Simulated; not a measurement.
# Pt2Pd2As2S4, r2SCAN +U: a self-consistent calculation at fixed positions

Program: an electronic-structure code (development build), plane waves with its own PAW datasets. The cell is a known structure type with other elements put in, then strained and with its atoms displaced. It was generated, and needn't be a real material.

## Input

Lengths are in Å, energies in eV and positions fractional. Keys for the starting density, mixing and convergence are left out.

```yaml
crystal:
  lattice:
    - [3.792822, -0.013367, -0.027989]
    - [1.924662, -8.057324, -0.021432]
    - [0.043608, -0.005483, -6.028763]
  atoms:
    - { symbol: Pt, position: [0.243693, 0.643276, 0.753734] }
    - { symbol: Pt, position: [0.882611, 0.347971, 0.207472] }
    - { symbol: Pd, position: [0.546799, 0.102581, 0.746679] }
    - { symbol: Pd, position: [0.607738, 0.927674, 0.196512] }
    - { symbol: As, position: [0.268481, 0.514226, 0.113309] }
    - { symbol: As, position: [0.826129, 0.455714, 0.643825] }
    - { symbol: S, position: [0.446203, 0.188948, 0.34427] }
    - { symbol: S, position: [0.625629, 0.824475, 0.866101] }
    - { symbol: S, position: [0.164331, 0.790458, 0.327715] }
    - { symbol: S, position: [0.926883, 0.225339, 0.874993] }
kpoints:
  mp_grid: { grid: [5, 3, 3], shift: [0.5, 0.5, 0.5] }
magnetization:
  spin_polarized: false
scf:
  occupations: { method: fermi_dirac }
hamiltonian:
  pseudopotentials: { kind: paw }
  xc: r2scan
  hubbard:
    projectors: all-electron-ortho-atomic
    sites: [{ species: Pd, l: d, u_eff: 3.6 }, { species: S, l: p, u_eff: 0.0 }]
    v: [{ species: [Pd, S], l: [d, p], v: 1.02, r_cut: 2.529 }]
basis:
  ecutwfc: 500
```

## Result

- Free energy: -52397.3537 eV per cell, -5239.7354 eV per atom (its zero depends on the PAW datasets)
- Energy extrapolated to zero smearing: -52397.2764 eV per cell
- Valence electrons: 126
- k-points at the start of the run: 23
- Spin: not polarised

Electrons near each atom are the smooth valence density's integral over a sphere (radii in Å: Pt 1.40, Pd 1.40, As 1.40, S 1.32). The spheres may overlap, only waves up to 11 Å⁻¹ are summed, and the values aren't ionic charges.

| Atom | Electrons |
|---|---|
| Pt 1 | 17.10 |
| Pt 2 | 17.37 |
| Pd 3 | 17.63 |
| Pd 4 | 17.72 |
| As 5 | 14.34 |
| As 6 | 14.12 |
| S 7 | 5.52 |
| S 8 | 5.56 |
| S 9 | 5.30 |
| S 10 | 5.79 |

Long-wave Fourier components of the smooth valence density, as its integral over the cell times exp(-iG·r), in electrons:

| h k l | d, Å | Re | Im |
|---|---|---|---|
| 0 1 0 | 8.050 | -12.2 | -6.13 |
| 0 0 1 | 6.028 | 12.9 | 1.96 |
| 0 1 1 | 4.829 | -3.53 | -1.06 |
| 0 1 -1 | 4.821 | 3.80 | 5.68 |
| 0 2 0 | 4.025 | 14.7 | 2.31 |
| 1 1 0 | 3.697 | -10.0 | 9.19 |
| 1 0 0 | 3.686 | -10.4 | 6.78 |
| 0 2 1 | 3.350 | 39.6 | 1.11 |
| 0 2 -1 | 3.345 | -33.6 | 4.25 |
| 1 1 1 | 3.172 | -7.57 | 14.7 |
| 1 0 1 | 3.164 | 0.00 | -10.1 |
| 1 1 -1 | 3.131 | 5.19 | 1.47 |
| 1 0 -1 | 3.125 | -6.46 | -0.88 |
| 1 2 0 | 3.107 | -37.2 | 17.7 |

This state isn't known to be the ground state.
